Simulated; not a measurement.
# Cs2Br6Fe2, LDA with spin-orbit coupling: a self-consistent calculation at fixed positions

Program: an electronic-structure code (development build), plane waves with its own PAW datasets. The cell is a known structure type with other elements put in, then strained and with its atoms displaced. It was generated, and needn't be a real material.

## Input

Lengths are in Å, energies in eV and positions fractional. Keys for the starting density, mixing and convergence are left out.

```yaml
crystal:
  lattice:
    - [3.771526, 6.609392, 0.013171]
    - [-3.799852, 6.625746, 0.089737]
    - [-0.063823, 0.049526, 6.326603]
  atoms:
    - { symbol: Cs, position: [0.351733, 0.325308, 0.742197] }
    - { symbol: Cs, position: [0.667012, 0.645185, 0.251789] }
    - { symbol: Br, position: [0.16194, 0.156054, 0.257512] }
    - { symbol: Br, position: [0.828848, 0.311866, 0.772953] }
    - { symbol: Br, position: [0.691603, 0.15273, 0.252757] }
    - { symbol: Br, position: [0.837717, 0.848308, 0.737829] }
    - { symbol: Br, position: [0.145392, 0.683032, 0.261481] }
    - { symbol: Br, position: [0.323975, 0.831621, 0.747416] }
    - { symbol: Fe, position: [0.996292, 0.001677, 0.987686] }
    - { symbol: Fe, position: [0.014959, 0.971967, 0.490975] }
kpoints:
  mp_grid: { grid: [3, 3, 3], shift: [0.0, 0.0, 0.0] }
magnetization:
  noncollinear: true
  spin_orbit: true
scf:
  occupations: { method: cold, width: 0.0101 }
hamiltonian:
  pseudopotentials: { kind: paw_fr }
  xc: lda
basis:
  ecutwfc: 420
```

## Result

- Free energy: -36030.1905 eV per cell, -3603.0190 eV per atom (its zero depends on the PAW datasets)
- Energy extrapolated to zero smearing: -36030.1899 eV per cell
- Valence electrons: 92
- k-points at the start of the run: 14
- Spin: spinor wavefunctions, with every site's spin moment under 0.01 μB

Electrons near each atom are the smooth valence density's integral over a sphere (radii in Å: Cs 1.40, Br 1.40, Fe 1.40). The spheres may overlap, only waves up to 11 Å⁻¹ are summed, and the values aren't ionic charges.

| Atom | Electrons |
|---|---|
| Cs 1 | 6.66 |
| Cs 2 | 6.66 |
| Br 3 | 6.02 |
| Br 4 | 6.06 |
| Br 5 | 6.03 |
| Br 6 | 6.04 |
| Br 7 | 6.06 |
| Br 8 | 6.03 |
| Fe 9 | 15.32 |
| Fe 10 | 15.39 |

Long-wave Fourier components of the smooth valence density, as the integral over the cell of the density times exp(-iG·r), in electrons:

| h k l | d, Å | Re | Im |
|---|---|---|---|
| 1 1 0 | 6.617 | 32.1 | 1.86 |
| 0 1 0 | 6.583 | 30.2 | 1.85 |
| 1 0 0 | 6.560 | 29.6 | 0.16 |
| 0 0 1 | 6.325 | -0.92 | 0.24 |
| 0 1 1 | 4.620 | 1.74 | -2.45 |
| 1 1 1 | 4.608 | -2.06 | -1.28 |
| 1 0 -1 | 4.575 | -1.39 | 3.87 |
| 1 1 -1 | 4.537 | 3.21 | -2.94 |
| 1 0 1 | 4.531 | 1.57 | 1.18 |
| 0 1 -1 | 4.504 | -2.10 | -4.34 |
| 1 2 0 | 3.818 | 25.8 | 4.13 |
| 2 1 0 | 3.805 | 26.0 | 1.99 |
| 1 -1 0 | 3.785 | 25.6 | -3.92 |
| 2 2 0 | 3.308 | 9.56 | 1.62 |

A later search on this cell and these settings reached a state 241 meV per atom lower, so the state above isn't the ground state.
